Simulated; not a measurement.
# EuCOCl, PBE: a self-consistent calculation at fixed positions

Program: an electronic-structure code (development build), plane waves with its own PAW datasets. The system is an isolated atom, molecule or cluster in a periodic box.

## Input

Lengths are in Å, energies in eV and positions fractional. Keys for the starting density, mixing and convergence are left out.

```yaml
crystal:
  lattice:
    - [10.408495, 0.0, 0.0]
    - [0.0, 12.48203, 0.0]
    - [0.0, 0.0, 9.563857]
  atoms:
    - { symbol: Eu, position: [0.627527495, 0.544605114, 0.405367651], spin: 7 }
    - { symbol: C, position: [0.45029825, 0.645896181, 0.534625635] }
    - { symbol: O, position: [0.372472505, 0.689403225, 0.594632349] }
    - { symbol: Cl, position: [0.625657137, 0.310596775, 0.483637161] }
kpoints:
  mp_grid: { grid: [1, 1, 1], shift: [0.0, 0.0, 0.0] }
magnetization:
  spin_polarized: true
scf:
  occupations: { method: fermi_dirac }
hamiltonian:
  pseudopotentials: { kind: paw }
  xc: pbe
basis:
  ecutwfc: 420
```

## Result

- Free energy: -10663.6470 eV per cell, -2665.9117 eV per atom (its zero depends on the PAW datasets)
- Energy extrapolated to zero smearing: -10663.5660 eV per cell
- Valence electrons: 34
- k-points at the start of the run: 1
- Spin: collinear
- Total spin moment of the cell: about 8.0 μB

Electrons near each atom are the smooth valence density's integral over a sphere (radii in Å: Eu 1.40, C 1.06, O 0.95, Cl 1.28). The spheres may overlap, only waves up to 11 Å⁻¹ are summed, and the values aren't ionic charges. The spin moments are the program's own, from other spheres that don't overlap.

| Atom | Electrons | Spin moment, μB |
|---|---|---|
| Eu 1 | 14.77 | 6.83 |
| C 2 | 4.85 | 0.04 |
| O 3 | 6.00 | 0.06 |
| Cl 4 | 6.13 | -0.03 |

Long-wave Fourier components of the smooth valence density, as its integral over the cell times exp(-iG·r), in electrons:

| h k l | d, Å | Re | Im |
|---|---|---|---|
| 0 1 0 | 12.482 | -22.4 | 6.26 |
| 1 0 0 | 10.409 | -23.5 | 10.7 |
| 0 0 1 | 9.564 | -28.2 | -5.17 |
| 1 1 0 | 7.994 | 21.7 | -14.9 |
| 1 -1 0 | 7.994 | 9.22 | -4.88 |
| 0 1 1 | 7.592 | 16.3 | 2.04 |
| 0 1 -1 | 7.592 | 20.2 | -11.0 |
| 1 0 1 | 7.042 | 28.5 | -5.63 |
| 1 0 -1 | 7.042 | 10.8 | -12.0 |
| 0 2 0 | 6.241 | 2.47 | -10.4 |
| 1 1 1 | 6.133 | -23.4 | 10.8 |
| 1 1 -1 | 6.133 | -13.3 | 12.5 |
| 1 -1 1 | 6.133 | -15.1 | -3.50 |
| 1 -1 -1 | 6.133 | 1.02 | 11.7 |

This state isn't known to be the ground state.
